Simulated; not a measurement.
# Fe5Ga6Sc, r2SCAN: a self-consistent calculation at fixed positions

Program: an electronic-structure code (development build), plane waves with its own PAW datasets. The cell is a crystal's, with a point defect. It was generated, and needn't be a real material.

## Input

Lengths are in Å, energies in eV and positions fractional. Keys for the starting density, mixing and convergence are left out.

```yaml
crystal:
  lattice:
    - [-0.062934, 0.044162, 5.016818]
    - [4.102479, -4.140914, 2.417476]
    - [4.243332, 4.217187, -2.523405]
  atoms:
    - { symbol: Fe, position: [0.46312, 0.776667, 0.739472] }
    - { symbol: Fe, position: [0.447951, 0.267725, 0.242086] }
    - { symbol: Ga, position: [0.272713, 0.229359, 0.841778] }
    - { symbol: Ga, position: [0.633706, 0.828173, 0.134024] }
    - { symbol: Ga, position: [0.975122, 0.335412, 0.318272] }
    - { symbol: Ga, position: [0.941402, 0.696031, 0.664524] }
    - { symbol: Sc, position: [0.987827, 0.000741, 0.93403] }
    - { symbol: Ga, position: [0.291328, 0.617281, 0.334338] }
    - { symbol: Ga, position: [0.615283, 0.347755, 0.668272] }
    - { symbol: Fe, position: [0.019785, 0.00634, 0.567949] }
    - { symbol: Fe, position: [0.423557, 0.540464, 0.985197] }
    - { symbol: Fe, position: [0.941946, 0.54482, 0.954642] }
kpoints:
  mp_grid: { grid: [4, 3, 3], shift: [0.5, 0.5, 0.0] }
magnetization:
  spin_polarized: false
scf:
  occupations: { method: fermi_dirac }
  lower_state_search: "off"
hamiltonian:
  pseudopotentials: { kind: paw }
  xc: r2scan
basis:
  ecutwfc: 500
```

## Result

- Free energy: -47307.1985 eV per cell, -3942.2665 eV per atom (its zero depends on the PAW datasets)
- Energy extrapolated to zero smearing: -47306.9818 eV per cell
- Valence electrons: 169
- k-points at the start of the run: 18
- Spin: not polarised

Electrons near each atom are the smooth valence density's integral over a sphere (radii in Å: Fe 1.40, Ga 1.40, Sc 1.40). The spheres may overlap, only waves up to 11 Å⁻¹ are summed, and the values aren't ionic charges.

| Atom | Electrons |
|---|---|
| Fe 1 | 16.32 |
| Fe 2 | 16.06 |
| Ga 3 | 12.60 |
| Ga 4 | 12.34 |
| Ga 5 | 12.03 |
| Ga 6 | 12.54 |
| Sc 7 | 9.83 |
| Ga 8 | 12.47 |
| Ga 9 | 12.36 |
| Fe 10 | 16.09 |
| Fe 11 | 16.26 |
| Fe 12 | 16.38 |

Long-wave Fourier components of the smooth valence density, as its integral over the cell times exp(-iG·r), in electrons:

| h k l | d, Å | Re | Im |
|---|---|---|---|
| 0 0 1 | 5.976 | 15.2 | 15.9 |
| 0 1 0 | 5.865 | -21.6 | 4.96 |
| 1 0 -1 | 4.347 | -10.4 | -10.4 |
| 1 0 0 | 4.341 | -2.71 | -10.4 |
| 1 1 -1 | 4.272 | -34.0 | -7.52 |
| 1 1 0 | 4.251 | 6.41 | 4.06 |
| 0 1 -1 | 4.200 | -0.31 | -2.79 |
| 0 1 1 | 4.171 | -30.3 | 14.1 |
| 1 0 -2 | 3.032 | 2.18 | -5.09 |
| 1 -1 0 | 3.030 | 18.9 | 3.50 |
| 1 -1 -1 | 3.026 | -10.7 | -1.88 |
| 1 0 1 | 3.026 | -15.6 | 7.07 |
| 1 1 -2 | 3.012 | 10.5 | 5.58 |
| 1 1 1 | 2.989 | -8.83 | 6.57 |

This state isn't known to be the ground state.
